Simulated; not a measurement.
# I2Ca2, a composed functional: a self-consistent calculation at fixed positions

Program: an electronic-structure code (development build), plane waves with its own PAW datasets. The cell is a known structure type with other elements put in, then strained and with its atoms displaced. It was generated, and needn't be a real material.

## Input

Lengths are in Å, energies in eV and positions fractional. Keys for the starting density, mixing and convergence are left out.

```yaml
crystal:
  lattice:
    - [2.419239, 4.107332, 0.09236]
    - [-2.358439, 4.072229, 0.038859]
    - [-2.2883, 1.473722, 7.891617]
  atoms:
    - { symbol: I, position: [0.455091, 0.068333, 0.493804] }
    - { symbol: I, position: [0.937063, 0.022022, 0.986296] }
    - { symbol: Ca, position: [0.216502, 0.564147, 0.682703] }
    - { symbol: Ca, position: [0.712711, 0.468428, 0.293244] }
kpoints:
  mp_grid: { grid: [5, 5, 3], shift: [0.5, 0.5, 0.0] }
magnetization:
  spin_polarized: false
scf:
  occupations: { method: fermi_dirac }
  lower_state_search: "off"
hamiltonian:
  pseudopotentials: { kind: paw }
  xc: { exchange: { b88: 0.81, pbe: 0.19 }, correlation: pbe }
basis:
  ecutwfc: 420
```

## Result

- Free energy: -18706.0575 eV per cell, -4676.5144 eV per atom (its zero depends on the PAW datasets)
- Energy extrapolated to zero smearing: -18706.0123 eV per cell
- Valence electrons: 54
- k-points at the start of the run: 38
- Spin: not polarised

Electrons near each atom are the smooth valence density's integral over a sphere (radii in Å: I 1.40, Ca 1.40). The spheres may overlap, only waves up to 11 Å⁻¹ are summed, and the values aren't ionic charges.

| Atom | Electrons |
|---|---|
| I 1 | 15.19 |
| I 2 | 15.08 |
| Ca 3 | 8.43 |
| Ca 4 | 8.43 |

Long-wave Fourier components of the smooth valence density, as its integral over the cell times exp(-iG·r), in electrons:

| h k l | d, Å | Re | Im |
|---|---|---|---|
| 0 0 1 | 7.892 | -6.14 | 0.27 |
| 1 0 0 | 4.113 | -0.48 | 1.36 |
| 0 1 1 | 4.037 | 1.75 | 4.05 |
| 1 1 0 | 4.007 | 4.14 | 5.52 |
| 0 0 2 | 3.946 | 14.3 | 1.53 |
| 1 1 1 | 3.903 | 10.5 | 0.16 |
| 0 1 0 | 3.877 | 10.5 | -5.48 |
| 1 0 -1 | 3.873 | 11.1 | 4.85 |
| 1 0 1 | 3.456 | 31.9 | 12.2 |
| 0 1 2 | 3.365 | 32.6 | -2.85 |
| 1 1 -1 | 3.314 | 30.9 | 0.28 |
| 1 1 2 | 3.144 | 3.23 | 6.33 |
| 0 1 -1 | 3.104 | 7.71 | 1.21 |
| 1 0 -2 | 3.067 | 7.34 | 0.71 |

This state isn't known to be the ground state.
